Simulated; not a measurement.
# K2Zn2Ag2, PBEsol: a self-consistent calculation at fixed positions

Program: an electronic-structure code (development build), plane waves with its own PAW datasets. The cell is a known structure type with other elements put in, then strained and with its atoms displaced. It was generated, and needn't be a real material.

## Input

Lengths are in Å, energies in eV and positions fractional. Keys for the starting density, mixing and convergence are left out.

```yaml
crystal:
  lattice:
    - [4.547836, 0.003554, 0.00305]
    - [-2.27084, 4.009329, 0.068818]
    - [0.007055, 0.187856, 10.210475]
  atoms:
    - { symbol: K, position: [0.006763, 0.04038, 0.005308] }
    - { symbol: K, position: [0.000739, 0.012373, 0.496416] }
    - { symbol: Zn, position: [0.361435, 0.673133, 0.769375] }
    - { symbol: Zn, position: [0.630975, 0.339221, 0.24509] }
    - { symbol: Ag, position: [0.357992, 0.698644, 0.237796] }
    - { symbol: Ag, position: [0.671006, 0.324, 0.746137] }
kpoints:
  mp_grid: { grid: [5, 5, 2], shift: [0.5, 0.0, 0.0] }
magnetization:
  spin_polarized: false
scf:
  occupations: { method: fermi_dirac }
  lower_state_search: "off"
hamiltonian:
  pseudopotentials: { kind: paw }
  xc: pbesol
basis:
  ecutwfc: 420
```

## Result

- Free energy: -24637.3083 eV per cell, -4106.2180 eV per atom (its zero depends on the PAW datasets)
- Energy extrapolated to zero smearing: -24637.2589 eV per cell
- Valence electrons: 80
- k-points at the start of the run: 26
- Spin: not polarised

Electrons near each atom are the smooth valence density's integral over a sphere (radii in Å: K 1.40, Zn 1.40, Ag 1.40). The spheres may overlap, only waves up to 11 Å⁻¹ are summed, and the values aren't ionic charges.

| Atom | Electrons |
|---|---|
| K 1 | 7.84 |
| K 2 | 7.82 |
| Zn 3 | 11.06 |
| Zn 4 | 11.10 |
| Ag 5 | 18.05 |
| Ag 6 | 18.02 |

Long-wave Fourier components of the smooth valence density, as its integral over the cell times exp(-iG·r), in electrons:

| h k l | d, Å | Re | Im |
|---|---|---|---|
| 0 0 1 | 10.206 | 2.73 | -0.50 |
| 0 0 2 | 5.103 | -39.1 | -1.57 |
| 0 1 0 | 4.009 | -8.76 | -0.86 |
| 1 0 0 | 3.958 | -16.7 | 0.91 |
| 1 -1 0 | 3.953 | -10.4 | 1.70 |
| 0 1 1 | 3.778 | 9.40 | -0.48 |
| 1 0 1 | 3.714 | -11.4 | 0.15 |
| 1 -1 -1 | 3.707 | -7.40 | 4.72 |
| 0 1 -1 | 3.687 | -11.3 | 2.66 |
| 1 0 -1 | 3.667 | 8.40 | -4.23 |
| 1 -1 1 | 3.666 | 5.32 | 0.88 |
| 0 0 3 | 3.402 | -6.18 | -0.70 |
| 0 1 2 | 3.209 | 28.0 | -2.32 |
| 1 0 2 | 3.157 | 37.1 | -1.13 |

This state isn't known to be the ground state.
